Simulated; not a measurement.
# S2O8Mn2, a composed functional: a self-consistent calculation at fixed positions

Program: an electronic-structure code (development build), plane waves with its own PAW datasets. The cell is disordered. It was generated, and needn't be a real material.

## Input

Lengths are in Å, energies in eV and positions fractional. Keys for the starting density, mixing and convergence are left out.

```yaml
crystal:
  lattice:
    - [4.982873, -0.188628, -0.24084]
    - [-1.377105, 5.461031, -0.61491]
    - [-0.176569, 0.659837, 5.879095]
  atoms:
    - { symbol: S, position: [0.745096, 0.190184, 0.084962] }
    - { symbol: S, position: [0.507359, 0.847908, 0.480318] }
    - { symbol: O, position: [0.45254, 0.193833, 0.757612] }
    - { symbol: O, position: [0.446384, 0.238342, 0.380802] }
    - { symbol: O, position: [0.805365, 0.505854, 0.81377] }
    - { symbol: O, position: [0.294494, 0.447423, 0.591144] }
    - { symbol: Mn, position: [0.925987, 0.622795, 0.36524] }
    - { symbol: Mn, position: [0.314727, 0.759765, 0.92705] }
    - { symbol: O, position: [0.118102, 0.032523, 0.177301] }
    - { symbol: O, position: [0.048936, 0.122604, 0.830792] }
    - { symbol: O, position: [0.797772, 0.228223, 0.589158] }
    - { symbol: O, position: [0.356953, 0.338132, 0.048215] }
kpoints:
  mp_grid: { grid: [4, 4, 3], shift: [0.5, 0.5, 0.0] }
magnetization:
  spin_polarized: false
scf:
  occupations: { method: fermi_dirac, width: 0.0576 }
  lower_state_search: "off"
hamiltonian:
  pseudopotentials: { kind: paw }
  xc: { exchange: r2scan, correlation: pbe }
basis:
  ecutwfc: 500
```

## Result

- Free energy: -14121.4699 eV per cell, -1176.7892 eV per atom (its zero depends on the PAW datasets)
- Energy extrapolated to zero smearing: -14121.3889 eV per cell
- Valence electrons: 90
- k-points at the start of the run: 24
- Spin: not polarised

Electrons near each atom are the smooth valence density's integral over a sphere (radii in Å: S 1.32, O 0.95, Mn 1.40). The spheres may overlap, only waves up to 11 Å⁻¹ are summed, and the values aren't ionic charges.

| Atom | Electrons |
|---|---|
| S 1 | 4.80 |
| S 2 | 4.89 |
| O 3 | 5.24 |
| O 4 | 5.24 |
| O 5 | 5.28 |
| O 6 | 5.25 |
| Mn 7 | 13.54 |
| Mn 8 | 13.51 |
| O 9 | 5.31 |
| O 10 | 5.23 |
| O 11 | 5.24 |
| O 12 | 5.27 |

Long-wave Fourier components of the smooth valence density, as its integral over the cell times exp(-iG·r), in electrons:

| h k l | d, Å | Re | Im |
|---|---|---|---|
| 0 0 1 | 5.898 | 1.87 | 4.00 |
| 0 1 0 | 5.448 | -5.53 | -5.33 |
| 1 0 0 | 4.785 | -0.43 | -9.24 |
| 1 -1 0 | 4.213 | -8.98 | -12.2 |
| 0 1 -1 | 4.035 | 2.91 | 2.36 |
| 0 1 1 | 3.970 | 12.9 | 1.99 |
| 1 0 -1 | 3.877 | -6.56 | -5.51 |
| 1 0 1 | 3.573 | 0.37 | -20.0 |
| 1 -1 -1 | 3.531 | 10.6 | 9.15 |
| 1 -1 1 | 3.334 | -9.73 | -0.38 |
| 1 1 0 | 3.188 | 1.34 | 1.05 |
| 0 0 2 | 2.949 | 3.62 | 14.6 |
| 1 1 -1 | 2.884 | 8.57 | -19.3 |
| 1 1 1 | 2.731 | 21.1 | -0.72 |

This state isn't known to be the ground state.
